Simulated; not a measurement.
# Bi4O4Cl4, r2SCAN: a self-consistent calculation at fixed positions

Program: an electronic-structure code (development build), plane waves with its own PAW datasets. The cell is a slab in vacuum. It was generated, and needn't be a real material.

## Input

Lengths are in Å, energies in eV and positions fractional. Keys for the starting density, mixing and convergence are left out.

```yaml
crystal:
  lattice:
    - [3.88043, 0.0, 0.0]
    - [-0.131949, -3.840301, 0.0]
    - [0.0, 0.0, 30.40571292]
  atoms:
    - { symbol: Bi, position: [0.524708, 0.009864, 0.47682292] }
    - { symbol: Bi, position: [0.477014, 0.983908, 0.72044727] }
    - { symbol: Bi, position: [0.025996, 0.484555, 0.39659059] }
    - { symbol: Bi, position: [0.020825, 0.498394, 0.63265526] }
    - { symbol: O, position: [0.017905, 0.970172, 0.4337105] }
    - { symbol: O, position: [0.99984, 0.989734, 0.6755459] }
    - { symbol: O, position: [0.502102, 0.511267, 0.4375063] }
    - { symbol: O, position: [0.466289, 0.495221, 0.68002958] }
    - { symbol: Cl, position: [0.503876, 0.004503, 0.35314046] }
    - { symbol: Cl, position: [0.508035, 0.988979, 0.59271223] }
    - { symbol: Cl, position: [0.024136, 0.535598, 0.27955273] }
    - { symbol: Cl, position: [0.945657, 0.483695, 0.51958905] }
kpoints:
  mp_grid: { grid: [5, 5, 1], shift: [0.0, 0.5, 0.0] }
magnetization:
  spin_polarized: false
scf:
  occupations: { method: fermi_dirac }
  lower_state_search: "off"
hamiltonian:
  pseudopotentials: { kind: paw }
  xc: r2scan
efield:
  axis: 3
  dipole_correction: true
basis:
  ecutwfc: 500
```

## Result

- Free energy: -56253.8930 eV per cell, -4687.8244 eV per atom (its zero depends on the PAW datasets)
- Energy extrapolated to zero smearing: -56253.7696 eV per cell
- Valence electrons: 112
- k-points at the start of the run: 13
- Spin: not polarised

Electrons near each atom are the smooth valence density's integral over a sphere (radii in Å: Bi 1.40, O 0.95, Cl 1.28). The spheres may overlap, only waves up to 11 Å⁻¹ are summed, and the values aren't ionic charges.

| Atom | Electrons |
|---|---|
| Bi 1 | 12.65 |
| Bi 2 | 12.65 |
| Bi 3 | 12.66 |
| Bi 4 | 12.57 |
| O 5 | 5.74 |
| O 6 | 5.67 |
| O 7 | 5.74 |
| O 8 | 5.68 |
| Cl 9 | 6.20 |
| Cl 10 | 6.24 |
| Cl 11 | 5.88 |
| Cl 12 | 6.27 |

Long-wave Fourier components of the smooth valence density, as the integral over the cell of the density times exp(-iG·r), in electrons:

| h k l | d, Å | Re | Im |
|---|---|---|---|
| 0 0 1 | 30.406 | -73.7 | 12.8 |
| 0 0 2 | 15.203 | 4.81 | -1.25 |
| 0 0 3 | 10.135 | 23.0 | -23.6 |
| 0 0 4 | 7.601 | -6.27 | 33.0 |
| 0 0 5 | 6.081 | -7.44 | -20.1 |
| 0 0 6 | 5.068 | -0.47 | 3.54 |
| 0 0 7 | 4.344 | 6.04 | 1.57 |
| 1 0 0 | 3.878 | -0.31 | -3.07 |
| 1 0 1 | 3.847 | 0.00 | -9.35 |
| 1 0 -1 | 3.847 | -2.83 | 9.52 |
| 0 1 0 | 3.840 | 0.26 | 1.54 |
| 0 1 1 | 3.810 | 1.12 | 9.29 |
| 0 1 -1 | 3.810 | 1.96 | -9.21 |
| 0 0 8 | 3.801 | 3.96 | 0.98 |

This state isn't known to be the ground state.
